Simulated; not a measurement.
# Mo2N2Br2, RPBE: a self-consistent calculation at fixed positions

Program: an electronic-structure code (development build), plane waves with its own PAW datasets. The cell is a known structure type with other elements put in, then strained and with its atoms displaced. It was generated, and needn't be a real material.

## Input

Lengths are in Å, energies in eV and positions fractional. Keys for the starting density, mixing and convergence are left out.

```yaml
crystal:
  lattice:
    - [3.777644, 0.072894, 0.094486]
    - [0.062165, 3.434214, -0.094722]
    - [0.200472, -0.235661, 8.51727]
  atoms:
    - { symbol: Mo, position: [0.003106, 0.49187, 0.076739], spin: 2, spin_axis: [0.51384, 0.12293, 0.84903] }
    - { symbol: Mo, position: [0.48755, 0.004571, 0.924963], spin: 2, spin_axis: [0.62221, -0.78149, 0.04608] }
    - { symbol: "N", position: [0.001835, 0.004284, 0.958263] }
    - { symbol: "N", position: [0.501418, 0.493269, 0.047084] }
    - { symbol: Br, position: [0.993049, 0.005894, 0.323712] }
    - { symbol: Br, position: [0.484459, 0.514379, 0.668493] }
kpoints:
  mp_grid: { grid: [5, 5, 2], shift: [0.5, 0.0, 0.5] }
magnetization:
  noncollinear: true
  spin_orbit: false
scf:
  occupations: { method: fermi_dirac }
hamiltonian:
  pseudopotentials: { kind: paw }
  xc: rpbe
basis:
  ecutwfc: 420
```

## Result

- Free energy: -16276.1156 eV per cell, -2712.6859 eV per atom (its zero depends on the PAW datasets)
- Energy extrapolated to zero smearing: -16276.0462 eV per cell
- Valence electrons: 52
- k-points at the start of the run: 25
- Spin: spinor wavefunctions, with every site's spin moment under 0.01 μB

Electrons near each atom are the smooth valence density's integral over a sphere (radii in Å: Mo 1.40, N 1.02, Br 1.40). The spheres may overlap, only waves up to 11 Å⁻¹ are summed, and the values aren't ionic charges.

| Atom | Electrons |
|---|---|
| Mo 1 | 13.60 |
| Mo 2 | 13.53 |
| N 3 | 5.36 |
| N 4 | 5.33 |
| Br 5 | 6.10 |
| Br 6 | 6.07 |

Long-wave Fourier components of the smooth valence density, as its integral over the cell times exp(-iG·r), in electrons:

| h k l | d, Å | Re | Im |
|---|---|---|---|
| 0 0 1 | 8.499 | 25.9 | -0.41 |
| 0 0 2 | 4.250 | 13.6 | -0.64 |
| 1 0 0 | 3.772 | 0.04 | -1.19 |
| 1 0 1 | 3.514 | 0.88 | -13.0 |
| 0 1 0 | 3.428 | 0.01 | -0.77 |
| 1 0 -1 | 3.386 | -0.52 | 11.1 |
| 0 1 -1 | 3.244 | 0.69 | -4.69 |
| 0 1 1 | 3.119 | -0.26 | 2.87 |
| 1 0 2 | 2.894 | -0.13 | -4.51 |
| 0 0 3 | 2.833 | 11.7 | 0.12 |
| 1 0 -2 | 2.753 | -0.30 | 3.75 |
| 0 1 -2 | 2.745 | -0.04 | -19.3 |
| 0 1 2 | 2.597 | 0.12 | 16.6 |
| 1 1 0 | 2.588 | -2.90 | -0.54 |

This state isn't known to be the ground state.
